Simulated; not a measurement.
# OH, PBE: a self-consistent calculation at fixed positions

Program: an electronic-structure code (development build), plane waves with its own PAW datasets. The system is an isolated atom, molecule or cluster in a periodic box.

## Input

Lengths are in Å, energies in eV and positions fractional. Keys for the starting density, mixing and convergence are left out.

```yaml
crystal:
  lattice:
    - [7.543252, 0.0, 0.0]
    - [0.0, 8.457351, 0.0]
    - [0.0, 0.0, 8.776616]
  atoms:
    - { symbol: O, position: [0.851001, 0.719966, 0.776129] }
    - { symbol: H, position: [0.948457, 0.790581, 0.70265] }
kpoints:
  mp_grid: { grid: [1, 1, 1], shift: [0.0, 0.0, 0.0] }
magnetization:
  spin_polarized: false
scf:
  occupations: { method: fermi_dirac }
  lower_state_search: "off"
hamiltonian:
  pseudopotentials: { kind: paw }
  xc: pbe
basis:
  ecutwfc: 420
```

## Result

- Free energy: -579.3569 eV per cell, -289.6784 eV per atom (its zero depends on the PAW datasets)
- Energy extrapolated to zero smearing: -579.2444 eV per cell
- Valence electrons: 7
- k-points at the start of the run: 1
- Spin: not polarised

Electrons near each atom are the smooth valence density's integral over a sphere (radii in Å: O 0.95, H 0.66). The spheres may overlap, only waves up to 11 Å⁻¹ are summed, and the values aren't ionic charges.

| Atom | Electrons |
|---|---|
| O 1 | 5.33 |
| H 2 | 0.70 |

Long-wave Fourier components of the smooth valence density, as its integral over the cell times exp(-iG·r), in electrons:

| h k l | d, Å | Re | Im |
|---|---|---|---|
| 0 0 1 | 8.777 | 0.79 | 6.57 |
| 0 1 0 | 8.457 | -0.96 | 6.52 |
| 1 0 0 | 7.543 | 4.13 | 4.98 |
| 0 1 1 | 6.090 | -6.34 | -0.17 |
| 0 1 -1 | 6.090 | 5.92 | 1.65 |
| 1 0 1 | 5.721 | -4.30 | 4.54 |
| 1 0 -1 | 5.721 | 5.07 | -3.20 |
| 1 1 0 | 5.629 | -5.14 | 3.06 |
| 1 -1 0 | 5.629 | 4.16 | -4.64 |
| 1 1 1 | 4.739 | -3.63 | -4.62 |
| 1 1 -1 | 4.739 | 2.11 | 5.06 |
| 1 -1 1 | 4.739 | 4.86 | 3.41 |
| 1 -1 -1 | 4.739 | -3.86 | -4.42 |
| 0 0 2 | 4.388 | -5.45 | 1.37 |

This state isn't known to be the ground state.
